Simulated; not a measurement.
# MnN, r2SCANh: a self-consistent calculation at fixed positions

Program: an electronic-structure code (development build), plane waves with its own PAW datasets. The cell is a known structure type with other elements put in, at an estimated volume. It was generated, and needn't be a real material.

## Input

Lengths are in Å, energies in eV and positions fractional. Keys for the starting density, mixing and convergence are left out.

```yaml
crystal:
  lattice:
    - [0.0, 2.10894, 2.10894]
    - [2.10894, 0.0, 2.10894]
    - [2.10894, 2.10894, 0.0]
  atoms:
    - { symbol: Mn, position: [0.0, 0.0, 0.0], spin: 4.5 }
    - { symbol: "N", position: [0.5, 0.5, 0.5], spin: 0.0 }
kpoints:
  mp_grid: { grid: [5, 5, 5], shift: [0, 0, 0] }
magnetization:
  spin_polarized: true
scf:
  occupations: { method: fermi_dirac }
hamiltonian:
  pseudopotentials: { kind: paw }
  xc: r2scanh
basis:
  ecutwfc: 500
```

## Result

The hybrid ran on the mesh above. Its free energy and density were then corrected to a 7×7×7 mesh, by adding the change that an r2SCAN run showed between the two meshes.

- Free energy: -4289.0011 eV per cell, -2144.5005 eV per atom (its zero depends on the PAW datasets)
- Valence electrons: 20
- k-points at the start of the run: 10
- Spin: collinear
- Total spin moment of the cell: about 4.0 μB

Electrons near each atom are the smooth valence density's integral over a sphere (radii in Å: Mn 1.40, N 1.02). The spheres may overlap, only waves up to 11 Å⁻¹ are summed, and the values aren't ionic charges. The spin moments are the program's own, from other spheres that don't overlap.

| Atom | Electrons | Spin moment, μB |
|---|---|---|
| Mn 1 | 14.80 | 3.56 |
| N 2 | 5.00 | -0.03 |

Long-wave Fourier components of the smooth valence density, as its integral over the cell times exp(-iG·r), in electrons:

| h k l | d, Å | Re | Im |
|---|---|---|---|
| 0 0 1 | 2.435 | 6.13 | 0.00 |
| 0 1 0 | 2.435 | 6.13 | 0.00 |
| 1 0 0 | 2.435 | 6.13 | 0.00 |
| 1 1 1 | 2.435 | 6.13 | 0.00 |
| 0 1 1 | 2.109 | 10.2 | 0.00 |
| 1 0 1 | 2.109 | 10.2 | 0.00 |
| 1 1 0 | 2.109 | 10.2 | 0.00 |
| 0 1 -1 | 1.491 | 6.18 | 0.00 |
| 1 0 -1 | 1.491 | 6.18 | 0.00 |
| 1 1 2 | 1.491 | 6.18 | 0.00 |
| 1 2 1 | 1.491 | 6.18 | 0.00 |
| 1 -1 0 | 1.491 | 6.18 | 0.00 |
| 2 1 1 | 1.491 | 6.18 | 0.00 |
| 0 1 2 | 1.272 | 3.36 | 0.00 |

This state isn't known to be the ground state.
